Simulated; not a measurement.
# CeB6, a composed functional: a self-consistent calculation at fixed positions

Program: an electronic-structure code (development build), plane waves with its own PAW datasets. The cell matches entry 2101693 of the Crystallography Open Database, at 1.044 times its volume per atom.

## Input

Lengths are in Å, energies in eV and positions fractional. Keys for the starting density, mixing and convergence are left out.

```yaml
crystal:
  lattice:
    - [4.198347, 0.0, 0.0]
    - [0.0, 4.198347, 0.0]
    - [0.0, 0.0, 4.198347]
  atoms:
    - { symbol: Ce, position: [0.5, 0.5, 0.5] }
    - { symbol: B, position: [0.0, 0.0, 0.2973] }
    - { symbol: B, position: [0.0, 0.0, 0.7027] }
    - { symbol: B, position: [0.2973, 0.0, 0.0] }
    - { symbol: B, position: [0.7027, 0.0, 0.0] }
    - { symbol: B, position: [0.0, 0.2973, 0.0] }
    - { symbol: B, position: [0.0, 0.7027, 0.0] }
kpoints:
  mp_grid: { grid: [4, 4, 4], shift: [0.0, 0.0, 0.0] }
magnetization:
  spin_polarized: false
scf:
  occupations: { method: fermi_dirac }
  lower_state_search: standard
hamiltonian:
  pseudopotentials: { kind: paw }
  xc: { exchange: r2scan, correlation: pbe }
basis:
  ecutwfc: 500
```

## Result

- Free energy: -7532.7815 eV per cell, -1076.1116 eV per atom (its zero depends on the PAW datasets)
- Energy extrapolated to zero smearing: -7532.6849 eV per cell
- Valence electrons: 30
- k-points at the start of the run: 10
- Spin: not polarised

Electrons near each atom are the smooth valence density's integral over a sphere (radii in Å: Ce 1.40, B 1.15). The spheres may overlap, only waves up to 11 Å⁻¹ are summed, and the values aren't ionic charges.

| Atom | Electrons |
|---|---|
| Ce 1 | 9.21 |
| B 2 | 3.54 |
| B 3 | 3.54 |
| B 4 | 3.54 |
| B 5 | 3.54 |
| B 6 | 3.54 |
| B 7 | 3.54 |

Long-wave Fourier components of the smooth valence density, as its integral over the cell times exp(-iG·r), in electrons:

| h k l | d, Å | Re | Im |
|---|---|---|---|
| 0 0 1 | 4.198 | 0.02 | 0.00 |
| 0 1 0 | 4.198 | 0.02 | 0.00 |
| 1 0 0 | 4.198 | 0.02 | 0.00 |
| 0 1 1 | 2.969 | 5.55 | 0.00 |
| 0 1 -1 | 2.969 | 5.55 | 0.00 |
| 1 0 1 | 2.969 | 5.55 | 0.00 |
| 1 0 -1 | 2.969 | 5.55 | 0.00 |
| 1 1 0 | 2.969 | 5.55 | 0.00 |
| 1 -1 0 | 2.969 | 5.55 | 0.00 |
| 1 1 1 | 2.424 | -4.67 | 0.00 |
| 1 1 -1 | 2.424 | -4.67 | 0.00 |
| 1 -1 1 | 2.424 | -4.67 | 0.00 |
| 1 -1 -1 | 2.424 | -4.67 | 0.00 |
| 0 0 2 | 2.099 | 3.34 | 0.00 |

This state isn't known to be the ground state.
